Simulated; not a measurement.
# F2CsCd2Se6, a composed functional: a self-consistent calculation at fixed positions

Program: an electronic-structure code (development build), plane waves with its own PAW datasets. The cell is a crystal's, with a point defect. It was generated, and needn't be a real material.

## Input

Lengths are in Å, energies in eV and positions fractional. Keys for the starting density, mixing and convergence are left out.

```yaml
crystal:
  lattice:
    - [3.958923, 0.003038, 0.060517]
    - [1.973817, -7.353428, -0.008341]
    - [-0.157778, -0.054173, -10.273472]
  atoms:
    - { symbol: F, position: [0.958194, 0.005649, 0.010482] }
    - { symbol: F, position: [0.992375, 0.988485, 0.503349] }
    - { symbol: Cs, position: [0.757075, 0.509274, 0.752555] }
    - { symbol: Cd, position: [0.452447, 0.097541, 0.744577] }
    - { symbol: Cd, position: [0.539788, 0.92479, 0.243344] }
    - { symbol: Se, position: [0.388306, 0.235639, 0.95773] }
    - { symbol: Se, position: [0.608537, 0.753329, 0.4663] }
    - { symbol: Se, position: [0.615349, 0.743653, 0.053091] }
    - { symbol: Se, position: [0.382898, 0.236602, 0.555122] }
    - { symbol: Se, position: [0.046369, 0.908795, 0.745865] }
    - { symbol: Se, position: [0.899752, 0.139352, 0.24869] }
kpoints:
  mp_grid: { grid: [5, 3, 2], shift: [0.5, 0.0, 0.5] }
magnetization:
  spin_polarized: false
scf:
  occupations: { method: fermi_dirac }
  lower_state_search: "off"
hamiltonian:
  pseudopotentials: { kind: paw }
  xc: { exchange: { rpbe: 0.82, slater: 0.18 }, correlation: lda }
basis:
  ecutwfc: 420
```

## Result

- Free energy: -56825.3215 eV per cell, -5165.9383 eV per atom (its zero depends on the PAW datasets)
- Energy extrapolated to zero smearing: -56825.0804 eV per cell
- Valence electrons: 159
- k-points at the start of the run: 15
- Spin: not polarised

Electrons near each atom are the smooth valence density's integral over a sphere (radii in Å: F 0.96, Cs 1.40, Cd 1.40, Se 1.40). The spheres may overlap, only waves up to 11 Å⁻¹ are summed, and the values aren't ionic charges.

| Atom | Electrons |
|---|---|
| F 1 | 6.56 |
| F 2 | 6.56 |
| Cs 3 | 6.75 |
| Cd 4 | 19.40 |
| Cd 5 | 19.00 |
| Se 6 | 14.80 |
| Se 7 | 14.68 |
| Se 8 | 14.78 |
| Se 9 | 15.05 |
| Se 10 | 15.02 |
| Se 11 | 14.82 |

Long-wave Fourier components of the smooth valence density, as its integral over the cell times exp(-iG·r), in electrons:

| h k l | d, Å | Re | Im |
|---|---|---|---|
| 0 0 1 | 10.269 | -0.14 | 8.64 |
| 0 1 0 | 7.355 | 62.0 | -4.83 |
| 0 1 1 | 6.009 | 14.5 | -5.42 |
| 0 1 -1 | 5.950 | -16.3 | 3.24 |
| 0 0 2 | 5.135 | -8.80 | -9.18 |
| 0 1 2 | 4.231 | -26.4 | 2.04 |
| 0 1 -2 | 4.190 | -28.5 | 9.32 |
| 1 0 0 | 3.823 | -33.2 | 8.92 |
| 1 1 0 | 3.820 | -28.0 | -2.40 |
| 0 2 0 | 3.677 | -15.5 | -7.46 |
| 1 0 -1 | 3.621 | -24.1 | 0.59 |
| 1 1 -1 | 3.612 | 20.1 | 2.22 |
| 1 1 1 | 3.550 | -20.0 | -0.78 |
| 1 0 1 | 3.545 | 23.1 | 3.33 |

This state isn't known to be the ground state.
